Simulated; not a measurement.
# RbHgN3O6Pb, PBE: a self-consistent calculation at fixed positions

Program: an electronic-structure code (development build), plane waves with its own PAW datasets. The cell is a crystal's, with a point defect. It was generated, and needn't be a real material.

## Input

Lengths are in Å, energies in eV and positions fractional. Keys for the starting density, mixing and convergence are left out.

```yaml
crystal:
  lattice:
    - [5.699466, -0.038855, 0.069671]
    - [-0.038855, 5.865286, -0.079063]
    - [0.069671, -0.079063, 5.704601]
  atoms:
    - { symbol: Rb, position: [0.9945, 0.980861, 0.036932] }
    - { symbol: Hg, position: [0.467628, 0.488246, 0.507573] }
    - { symbol: "N", position: [0.019036, 0.51293, 0.501879] }
    - { symbol: "N", position: [0.51926, 0.009239, 0.494143] }
    - { symbol: "N", position: [0.488896, 0.53122, 0.00097] }
    - { symbol: O, position: [0.012053, 0.278313, 0.498975] }
    - { symbol: O, position: [0.000254, 0.746475, 0.526238] }
    - { symbol: O, position: [0.488286, 0.018186, 0.239049] }
    - { symbol: O, position: [0.52488, 0.986963, 0.755981] }
    - { symbol: O, position: [0.260386, 0.516114, 0.023206] }
    - { symbol: O, position: [0.763922, 0.510301, 0.020392] }
    - { symbol: Pb, position: [0.391975, 0.721104, 0.205975] }
kpoints:
  mp_grid: { grid: [3, 3, 3], shift: [0.5, 0.5, 0.5] }
magnetization:
  spin_polarized: false
scf:
  occupations: { method: fermi_dirac }
  lower_state_search: "off"
hamiltonian:
  pseudopotentials: { kind: paw }
  xc: pbe
basis:
  ecutwfc: 420
```

## Result

- Free energy: -33507.4246 eV per cell, -2792.2854 eV per atom (its zero depends on the PAW datasets)
- Energy extrapolated to zero smearing: -33507.1935 eV per cell
- Valence electrons: 94
- k-points at the start of the run: 14
- Spin: not polarised

Electrons near each atom are the smooth valence density's integral over a sphere (radii in Å: Rb 1.40, Hg 1.40, N 1.02, O 0.95, Pb 1.40). The spheres may overlap, only waves up to 11 Å⁻¹ are summed, and the values aren't ionic charges.

| Atom | Electrons |
|---|---|
| Rb 1 | 7.47 |
| Hg 2 | 18.75 |
| N 3 | 5.21 |
| N 4 | 4.88 |
| N 5 | 5.79 |
| O 6 | 5.58 |
| O 7 | 5.60 |
| O 8 | 5.80 |
| O 9 | 5.46 |
| O 10 | 6.12 |
| O 11 | 5.43 |
| Pb 12 | 14.25 |

Long-wave Fourier components of the smooth valence density, as its integral over the cell times exp(-iG·r), in electrons:

| h k l | d, Å | Re | Im |
|---|---|---|---|
| 0 1 0 | 5.863 | -17.9 | 12.5 |
| 0 0 1 | 5.702 | -11.1 | -12.3 |
| 1 0 0 | 5.698 | -23.2 | -10.4 |
| 0 1 -1 | 4.144 | 0.28 | 4.77 |
| 1 -1 0 | 4.113 | 1.39 | 11.7 |
| 1 0 1 | 4.080 | -2.68 | 8.00 |
| 1 1 0 | 4.060 | 12.3 | 0.37 |
| 0 1 1 | 4.033 | 15.0 | 6.68 |
| 1 0 -1 | 3.982 | 10.8 | -4.21 |
| 1 -1 1 | 3.395 | 5.83 | 3.67 |
| 1 1 -1 | 3.310 | 9.93 | -0.04 |
| 1 1 1 | 3.305 | -1.97 | -12.8 |
| 1 -1 -1 | 3.279 | -5.57 | -3.26 |
| 0 2 0 | 2.932 | 26.7 | -2.55 |

This state isn't known to be the ground state.
